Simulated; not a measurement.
# Sn8Sc8Pd16, r2SCAN: a self-consistent calculation at fixed positions

Program: an electronic-structure code (development build), plane waves with its own PAW datasets. The cell is strained, with displaced atoms. It was generated, and needn't be a real material.

## Input

Lengths are in Å, energies in eV and positions fractional. Keys for the starting density, mixing and convergence are left out.

```yaml
crystal:
  lattice:
    - [-6.560074, 3.189761, 3.415119]
    - [3.166351, -3.262522, 6.675628]
    - [6.637499, 6.632862, -0.098489]
  atoms:
    - { symbol: Sn, position: [0.241489, 0.391365, 0.560941] }
    - { symbol: Sn, position: [0.260569, 0.367655, 0.056221] }
    - { symbol: Sn, position: [0.262008, 0.868531, 0.311871] }
    - { symbol: Sn, position: [0.238055, 0.873513, 0.813084] }
    - { symbol: Sn, position: [0.729736, 0.131199, 0.181229] }
    - { symbol: Sn, position: [0.747097, 0.142165, 0.667232] }
    - { symbol: Sn, position: [0.751147, 0.609233, 0.943231] }
    - { symbol: Sn, position: [0.751041, 0.607926, 0.429731] }
    - { symbol: Sc, position: [0.999952, 0.003075, 0.002549] }
    - { symbol: Sc, position: [0.018662, 0.996777, 0.514698] }
    - { symbol: Sc, position: [0.018367, 0.521618, 0.759532] }
    - { symbol: Sc, position: [0.013936, 0.485754, 0.262786] }
    - { symbol: Sc, position: [0.516135, 0.758261, 0.129053] }
    - { symbol: Sc, position: [0.489189, 0.741233, 0.609033] }
    - { symbol: Sc, position: [0.495949, 0.249094, 0.365829] }
    - { symbol: Sc, position: [0.512758, 0.24071, 0.888751] }
    - { symbol: Pd, position: [0.147828, 0.19493, 0.280766] }
    - { symbol: Pd, position: [0.129859, 0.180037, 0.777006] }
    - { symbol: Pd, position: [0.114864, 0.680879, 0.011986] }
    - { symbol: Pd, position: [0.126473, 0.695852, 0.516699] }
    - { symbol: Pd, position: [0.621214, 0.94859, 0.417469] }
    - { symbol: Pd, position: [0.61176, 0.932877, 0.90415] }
    - { symbol: Pd, position: [0.618084, 0.434871, 0.630377] }
    - { symbol: Pd, position: [0.63974, 0.425512, 0.158697] }
    - { symbol: Pd, position: [0.380993, 0.56204, 0.834495] }
    - { symbol: Pd, position: [0.368377, 0.568574, 0.34058] }
    - { symbol: Pd, position: [0.377695, 0.066353, 0.101889] }
    - { symbol: Pd, position: [0.363411, 0.067716, 0.597136] }
    - { symbol: Pd, position: [0.868932, 0.317485, 0.488395] }
    - { symbol: Pd, position: [0.889243, 0.322179, 0.975828] }
    - { symbol: Pd, position: [0.870868, 0.805493, 0.207698] }
    - { symbol: Pd, position: [0.866455, 0.805102, 0.722152] }
kpoints:
  mp_grid: { grid: [3, 3, 2], shift: [0.5, 0.0, 0.5] }
magnetization:
  spin_polarized: false
scf:
  occupations: { method: fermi_dirac, width: 0.0344 }
  lower_state_search: "off"
hamiltonian:
  pseudopotentials: { kind: paw }
  xc: r2scan
basis:
  ecutwfc: 500
```

## Result

- Free energy: -177232.1698 eV per cell, -5538.5053 eV per atom (its zero depends on the PAW datasets)
- Energy extrapolated to zero smearing: -177232.1359 eV per cell
- Valence electrons: 488
- k-points at the start of the run: 9
- Spin: not polarised

Electrons near each atom are the smooth valence density's integral over a sphere (radii in Å: Sn 1.40, Sc 1.40, Pd 1.40). The spheres may overlap, only waves up to 11 Å⁻¹ are summed, and the values aren't ionic charges.

| Atom | Electrons |
|---|---|
| Sn 1 | 12.37 |
| Sn 2 | 12.35 |
| Sn 3 | 12.36 |
| Sn 4 | 12.37 |
| Sn 5 | 12.37 |
| Sn 6 | 12.38 |
| Sn 7 | 12.35 |
| Sn 8 | 12.35 |
| Sc 9 | 9.46 |
| Sc 10 | 9.52 |
| Sc 11 | 9.59 |
| Sc 12 | 9.57 |
| Sc 13 | 9.48 |
| Sc 14 | 9.54 |
| Sc 15 | 9.64 |
| Sc 16 | 9.53 |
| Pd 17 | 17.37 |
| Pd 18 | 17.38 |
| Pd 19 | 17.40 |
| Pd 20 | 17.46 |
| Pd 21 | 17.41 |
| Pd 22 | 17.33 |
| Pd 23 | 17.40 |
| Pd 24 | 17.49 |
| Pd 25 | 17.38 |
| Pd 26 | 17.44 |
| Pd 27 | 17.48 |
| Pd 28 | 17.35 |
| Pd 29 | 17.48 |
| Pd 30 | 17.38 |
| Pd 31 | 17.33 |
| Pd 32 | 17.34 |

Long-wave Fourier components of the smooth valence density, as the integral over the cell of the density times exp(-iG·r), in electrons:

| h k l | d, Å | Re | Im |
|---|---|---|---|
| 0 0 1 | 8.934 | -3.37 | -0.87 |
| 0 1 0 | 7.996 | -5.28 | -2.90 |
| 1 0 0 | 7.606 | -3.70 | -4.71 |
| 1 0 -1 | 6.929 | 1.27 | -4.37 |
| 0 1 -1 | 6.140 | 6.12 | -1.06 |
| 1 -1 0 | 5.943 | -7.93 | -9.69 |
| 0 1 1 | 5.791 | -1.97 | 2.45 |
| 1 -1 -1 | 5.464 | 5.43 | -5.02 |
| 1 1 0 | 5.161 | -5.04 | -0.37 |
| 1 0 1 | 5.077 | 5.66 | 9.60 |
| 1 1 -1 | 5.035 | -10.2 | -3.55 |
| 1 -1 1 | 4.556 | -0.42 | 1.16 |
| 1 0 -2 | 4.498 | -9.22 | 8.35 |
| 0 0 2 | 4.467 | 10.1 | -4.96 |

This state isn't known to be the ground state.
